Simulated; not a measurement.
# Rb4Br3I, r2SCAN: a self-consistent calculation at fixed positions

Program: an electronic-structure code (development build), plane waves with its own PAW datasets. The cell is a crystal's, with a point defect. It was generated, and needn't be a real material.

## Input

Lengths are in Å, energies in eV and positions fractional. Keys for the starting density, mixing and convergence are left out.

```yaml
crystal:
  lattice:
    - [-3.684263, -0.064867, 3.561843]
    - [3.648516, -7.058874, 3.65583]
    - [3.770481, 7.051105, 3.518327]
  atoms:
    - { symbol: Rb, position: [0.967096, 0.00914, 0.016529] }
    - { symbol: Rb, position: [0.97798, 0.483962, 0.509621] }
    - { symbol: Rb, position: [0.558981, 0.995102, 0.529714] }
    - { symbol: Rb, position: [0.542266, 0.527407, 0.958173] }
    - { symbol: Br, position: [0.975547, 0.262262, 0.68832] }
    - { symbol: Br, position: [0.043287, 0.805822, 0.21831] }
    - { symbol: I, position: [0.487457, 0.237073, 0.217851] }
    - { symbol: Br, position: [0.549023, 0.766714, 0.679788] }
kpoints:
  mp_grid: { grid: [4, 2, 2], shift: [0.5, 0.0, 0.5] }
magnetization:
  spin_polarized: false
scf:
  occupations: { method: fermi_dirac, width: 0.0529 }
  lower_state_search: "off"
hamiltonian:
  pseudopotentials: { kind: paw }
  xc: r2scan
total_charge: -2
basis:
  ecutwfc: 500
```

## Result

- Free energy: -29020.3142 eV per cell, -3627.5393 eV per atom (its zero depends on the PAW datasets)
- Energy extrapolated to zero smearing: -29020.2863 eV per cell
- Valence electrons: 76
- k-points at the start of the run: 8
- Spin: not polarised

Electrons near each atom are the smooth valence density's integral over a sphere (radii in Å: Rb 1.40, Br 1.40, I 1.40). The spheres may overlap, only waves up to 11 Å⁻¹ are summed, and the values aren't ionic charges.

| Atom | Electrons |
|---|---|
| Rb 1 | 7.54 |
| Rb 2 | 7.53 |
| Rb 3 | 7.56 |
| Rb 4 | 7.47 |
| Br 5 | 6.19 |
| Br 6 | 6.16 |
| I 7 | 15.20 |
| Br 8 | 6.20 |

Long-wave Fourier components of the smooth valence density, as its integral over the cell times exp(-iG·r), in electrons:

| h k l | d, Å | Re | Im |
|---|---|---|---|
| 0 1 0 | 8.335 | 3.79 | -9.44 |
| 0 0 1 | 8.318 | -0.80 | -6.88 |
| 0 1 -1 | 7.053 | 10.5 | 3.99 |
| 0 1 1 | 5.157 | -8.21 | -5.24 |
| 1 0 0 | 5.120 | -8.13 | 6.17 |
| 1 0 -1 | 4.445 | 3.34 | -7.46 |
| 1 -1 0 | 4.386 | 0.33 | -5.54 |
| 1 1 0 | 4.340 | -1.04 | 6.71 |
| 0 2 -1 | 4.282 | 0.38 | -14.4 |
| 1 0 1 | 4.280 | -6.50 | 4.19 |
| 0 1 -2 | 4.275 | 1.55 | 15.0 |
| 1 1 -1 | 4.195 | -2.14 | 7.37 |
| 0 2 0 | 4.167 | -2.67 | 1.40 |
| 0 0 2 | 4.159 | -0.47 | -14.5 |

This state isn't known to be the ground state.
